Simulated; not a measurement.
# S4Ge4, PBE: a self-consistent calculation at fixed positions

Program: an electronic-structure code (development build), plane waves with its own PAW datasets. The cell is a known structure type with other elements put in, at an estimated volume. It was generated, and needn't be a real material.

## Input

Lengths are in Å, energies in eV and positions fractional. Keys for the starting density, mixing and convergence are left out.

```yaml
crystal:
  lattice:
    - [1.822853, 3.157272, 0.0]
    - [-1.822853, 3.157272, 0.0]
    - [0.0, 0.0, 15.505212]
  atoms:
    - { symbol: S, position: [0.6667, 0.6666, 0.15] }
    - { symbol: S, position: [0.6666, 0.6667, 0.85] }
    - { symbol: Ge, position: [0.3333, 0.3334, 0.425] }
    - { symbol: Ge, position: [0.3334, 0.3333, 0.575] }
    - { symbol: Ge, position: [0.0, 0.0, 0.075] }
    - { symbol: Ge, position: [0.0, 0.0, 0.925] }
    - { symbol: S, position: [0.0, 0.0, 0.35] }
    - { symbol: S, position: [0.0, 0.0, 0.65] }
kpoints:
  mp_grid: { grid: [6, 6, 2], shift: [0.0, 0.0, 0.0] }
magnetization:
  spin_polarized: false
scf:
  occupations: { method: fermi_dirac }
  lower_state_search: "off"
hamiltonian:
  pseudopotentials: { kind: paw }
  xc: pbe
basis:
  ecutwfc: 420
```

## Result

- Free energy: -20786.7270 eV per cell, -2598.3409 eV per atom (its zero depends on the PAW datasets)
- Energy extrapolated to zero smearing: -20786.5985 eV per cell
- Valence electrons: 80
- k-points at the start of the run: 26
- Spin: not polarised

Electrons near each atom are the smooth valence density's integral over a sphere (radii in Å: S 1.32, Ge 1.40). The spheres may overlap, only waves up to 11 Å⁻¹ are summed, and the values aren't ionic charges.

| Atom | Electrons |
|---|---|
| S 1 | 5.30 |
| S 2 | 5.30 |
| Ge 3 | 13.02 |
| Ge 4 | 13.02 |
| Ge 5 | 13.02 |
| Ge 6 | 13.02 |
| S 7 | 5.30 |
| S 8 | 5.30 |

Long-wave Fourier components of the smooth valence density, as its integral over the cell times exp(-iG·r), in electrons:

| h k l | d, Å | Re | Im |
|---|---|---|---|
| 0 0 2 | 7.753 | 24.0 | 0.00 |
| 0 0 4 | 3.876 | -25.0 | 0.00 |
| 0 1 0 | 3.157 | 12.7 | -12.2 |
| 1 0 0 | 3.157 | 12.7 | -12.2 |
| 1 1 0 | 3.157 | 12.7 | 12.2 |
| 0 1 1 | 3.094 | 21.3 | 17.9 |
| 0 1 -1 | 3.094 | 21.3 | 17.9 |
| 1 0 1 | 3.094 | 21.3 | 17.9 |
| 1 0 -1 | 3.094 | 21.3 | 17.9 |
| 1 1 1 | 3.094 | 21.3 | -17.9 |
| 1 1 -1 | 3.094 | 21.3 | -17.9 |
| 0 1 2 | 2.924 | 4.85 | -11.0 |
| 0 1 -2 | 2.924 | 4.86 | -11.0 |
| 1 0 2 | 2.924 | 4.86 | -11.0 |

This state isn't known to be the ground state.
